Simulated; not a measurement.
# Nb6Pd18, a composed functional: a self-consistent calculation at fixed positions

Program: an electronic-structure code (development build), plane waves with its own PAW datasets. The cell is a slab in vacuum. It was generated, and needn't be a real material.

## Input

Lengths are in Å, energies in eV and positions fractional. Keys for the starting density, mixing and convergence are left out.

```yaml
crystal:
  lattice:
    - [5.592843, 0.0, 0.0]
    - [-0.01488, -4.926876, 0.0]
    - [0.0, 0.0, 28.49602301]
  atoms:
    - { symbol: Nb, position: [0.255154, 0.173338, 0.30020147] }
    - { symbol: Nb, position: [0.749682, 0.498543, 0.37921109] }
    - { symbol: Nb, position: [0.240325, 0.805653, 0.45957619] }
    - { symbol: Nb, position: [0.7459, 0.159627, 0.53641406] }
    - { symbol: Nb, position: [0.24616, 0.512085, 0.61827411] }
    - { symbol: Nb, position: [0.735741, 0.814035, 0.69803212] }
    - { symbol: Pd, position: [0.507368, 0.652045, 0.29828724] }
    - { symbol: Pd, position: [0.976715, 0.987998, 0.37845339] }
    - { symbol: Pd, position: [0.471061, 0.322233, 0.45908625] }
    - { symbol: Pd, position: [0.001174, 0.663054, 0.53949877] }
    - { symbol: Pd, position: [0.497253, 0.003659, 0.6228584] }
    - { symbol: Pd, position: [0.002315, 0.351307, 0.69845141] }
    - { symbol: Pd, position: [0.991116, 0.669699, 0.30161181] }
    - { symbol: Pd, position: [0.524057, 0.034813, 0.37772544] }
    - { symbol: Pd, position: [0.003059, 0.362938, 0.45747324] }
    - { symbol: Pd, position: [0.516156, 0.666479, 0.53955641] }
    - { symbol: Pd, position: [0.997762, 0.028546, 0.62135138] }
    - { symbol: Pd, position: [0.49596, 0.34975, 0.69676775] }
    - { symbol: Pd, position: [0.737007, 0.13969, 0.30039763] }
    - { symbol: Pd, position: [0.249816, 0.524749, 0.38665139] }
    - { symbol: Pd, position: [0.735979, 0.824499, 0.46418559] }
    - { symbol: Pd, position: [0.233878, 0.178869, 0.54008819] }
    - { symbol: Pd, position: [0.748006, 0.503209, 0.61393339] }
    - { symbol: Pd, position: [0.239399, 0.815197, 0.70171276] }
kpoints:
  mp_grid: { grid: [3, 4, 1], shift: [0.0, 0.0, 0.0] }
magnetization:
  spin_polarized: false
scf:
  occupations: { method: fermi_dirac }
  lower_state_search: "off"
hamiltonian:
  pseudopotentials: { kind: paw }
  xc: { exchange: rpbe, correlation: lda }
efield:
  axis: 3
  dipole_correction: true
basis:
  ecutwfc: 420
```

## Result

- Free energy: -154213.0978 eV per cell, -6425.5457 eV per atom (its zero depends on the PAW datasets)
- Energy extrapolated to zero smearing: -154212.8374 eV per cell
- Valence electrons: 402
- k-points at the start of the run: 7
- Spin: not polarised

Electrons near each atom are the smooth valence density's integral over a sphere (radii in Å: Nb 1.40, Pd 1.40). The spheres may overlap, only waves up to 11 Å⁻¹ are summed, and the values aren't ionic charges.

| Atom | Electrons |
|---|---|
| Nb 1 | 11.10 |
| Nb 2 | 11.29 |
| Nb 3 | 11.36 |
| Nb 4 | 11.26 |
| Nb 5 | 11.26 |
| Nb 6 | 11.16 |
| Pd 7 | 17.30 |
| Pd 8 | 17.50 |
| Pd 9 | 17.53 |
| Pd 10 | 17.54 |
| Pd 11 | 17.45 |
| Pd 12 | 17.34 |
| Pd 13 | 17.33 |
| Pd 14 | 17.53 |
| Pd 15 | 17.57 |
| Pd 16 | 17.54 |
| Pd 17 | 17.45 |
| Pd 18 | 17.36 |
| Pd 19 | 17.40 |
| Pd 20 | 17.56 |
| Pd 21 | 17.52 |
| Pd 22 | 17.47 |
| Pd 23 | 17.51 |
| Pd 24 | 17.33 |

Long-wave Fourier components of the smooth valence density, as its integral over the cell times exp(-iG·r), in electrons:

| h k l | d, Å | Re | Im |
|---|---|---|---|
| 0 0 1 | 28.496 | -268 | -0.54 |
| 0 0 2 | 14.248 | 19.2 | -0.15 |
| 0 0 3 | 9.499 | 89.7 | 0.60 |
| 0 0 4 | 7.124 | -18.0 | 0.70 |
| 0 0 5 | 5.699 | -58.6 | -2.01 |
| 1 0 0 | 5.593 | -0.54 | 3.90 |
| 1 0 1 | 5.488 | 9.95 | -0.24 |
| 1 0 -1 | 5.488 | -11.3 | -4.42 |
| 1 0 2 | 5.206 | -1.46 | -2.20 |
| 1 0 -2 | 5.206 | 6.17 | -0.58 |
| 0 1 0 | 4.927 | -9.82 | 3.65 |
| 0 1 1 | 4.855 | 12.3 | -5.99 |
| 0 1 -1 | 4.855 | 1.13 | 3.37 |
| 1 0 3 | 4.819 | -13.0 | 3.30 |

This state isn't known to be the ground state.
